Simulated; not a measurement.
# Pb8Bi4P4, PBE: a self-consistent calculation at fixed positions

Program: an electronic-structure code (development build), plane waves with its own PAW datasets. The cell matches entry 1531358 of the Crystallography Open Database, at 1.044 times its volume per atom.

## Input

Lengths are in Å, energies in eV and positions fractional. Keys for the starting density, mixing and convergence are left out.

```yaml
crystal:
  lattice:
    - [9.23336825, 0.0, 0.0]
    - [0.0, 11.663202, 0.0]
    - [0.0, 0.0, 6.0213208]
  atoms:
    - { symbol: Pb, position: [0.5525, 0.3519, 0.2283] }
    - { symbol: Pb, position: [0.9475, 0.1481, 0.7283] }
    - { symbol: Pb, position: [0.0525, 0.6481, 0.7717] }
    - { symbol: Pb, position: [0.4475, 0.8519, 0.2717] }
    - { symbol: Pb, position: [0.4475, 0.6481, 0.7717] }
    - { symbol: Pb, position: [0.0525, 0.8519, 0.2717] }
    - { symbol: Pb, position: [0.9475, 0.3519, 0.2283] }
    - { symbol: Pb, position: [0.5525, 0.1481, 0.7283] }
    - { symbol: Bi, position: [0.25, 0.1491, 0.2226] }
    - { symbol: Bi, position: [0.25, 0.3509, 0.7226] }
    - { symbol: Bi, position: [0.75, 0.8509, 0.7774] }
    - { symbol: Bi, position: [0.75, 0.6491, 0.2774] }
    - { symbol: P, position: [0.75, 0.4356, 0.745] }
    - { symbol: P, position: [0.75, 0.0644, 0.245] }
    - { symbol: P, position: [0.25, 0.5644, 0.255] }
    - { symbol: P, position: [0.25, 0.9356, 0.755] }
kpoints:
  mp_grid: { grid: [2, 2, 3], shift: [0.0, 0.0, 0.5] }
magnetization:
  spin_polarized: false
scf:
  occupations: { method: fermi_dirac }
hamiltonian:
  pseudopotentials: { kind: paw }
  xc: pbe
basis:
  ecutwfc: 420
```

## Result

- Free energy: -147849.7327 eV per cell, -9240.6083 eV per atom (its zero depends on the PAW datasets)
- Energy extrapolated to zero smearing: -147849.5551 eV per cell
- Valence electrons: 192
- k-points at the start of the run: 8
- Spin: not polarised

Electrons near each atom are the smooth valence density's integral over a sphere (radii in Å: Pb 1.40, Bi 1.40, P 1.39). The spheres may overlap, only waves up to 11 Å⁻¹ are summed, and the values aren't ionic charges.

| Atom | Electrons |
|---|---|
| Pb 1 | 11.77 |
| Pb 2 | 11.77 |
| Pb 3 | 11.77 |
| Pb 4 | 11.77 |
| Pb 5 | 11.77 |
| Pb 6 | 11.77 |
| Pb 7 | 11.77 |
| Pb 8 | 11.77 |
| Bi 9 | 12.62 |
| Bi 10 | 12.62 |
| Bi 11 | 12.62 |
| Bi 12 | 12.62 |
| P 13 | 3.86 |
| P 14 | 3.86 |
| P 15 | 3.86 |
| P 16 | 3.86 |

Long-wave Fourier components of the smooth valence density, as its integral over the cell times exp(-iG·r), in electrons:

| h k l | d, Å | Re | Im |
|---|---|---|---|
| 1 1 0 | 7.239 | -10.3 | 0.00 |
| 1 -1 0 | 7.239 | 10.3 | 0.00 |
| 0 2 0 | 5.832 | -30.2 | 0.00 |
| 0 1 1 | 5.350 | -1.94 | 0.00 |
| 0 1 -1 | 5.350 | -1.94 | 0.00 |
| 1 1 1 | 4.629 | -29.5 | 0.00 |
| 1 1 -1 | 4.629 | 29.5 | 0.00 |
| 1 -1 1 | 4.629 | -29.5 | 0.00 |
| 1 -1 -1 | 4.629 | 29.5 | 0.00 |
| 2 0 0 | 4.617 | 7.69 | 0.00 |
| 0 2 1 | 4.189 | 26.0 | 0.00 |
| 0 2 -1 | 4.189 | -26.0 | 0.00 |
| 1 2 1 | 3.815 | -9.19 | 0.00 |
| 1 2 -1 | 3.815 | -9.19 | 0.00 |

This state isn't known to be the ground state.
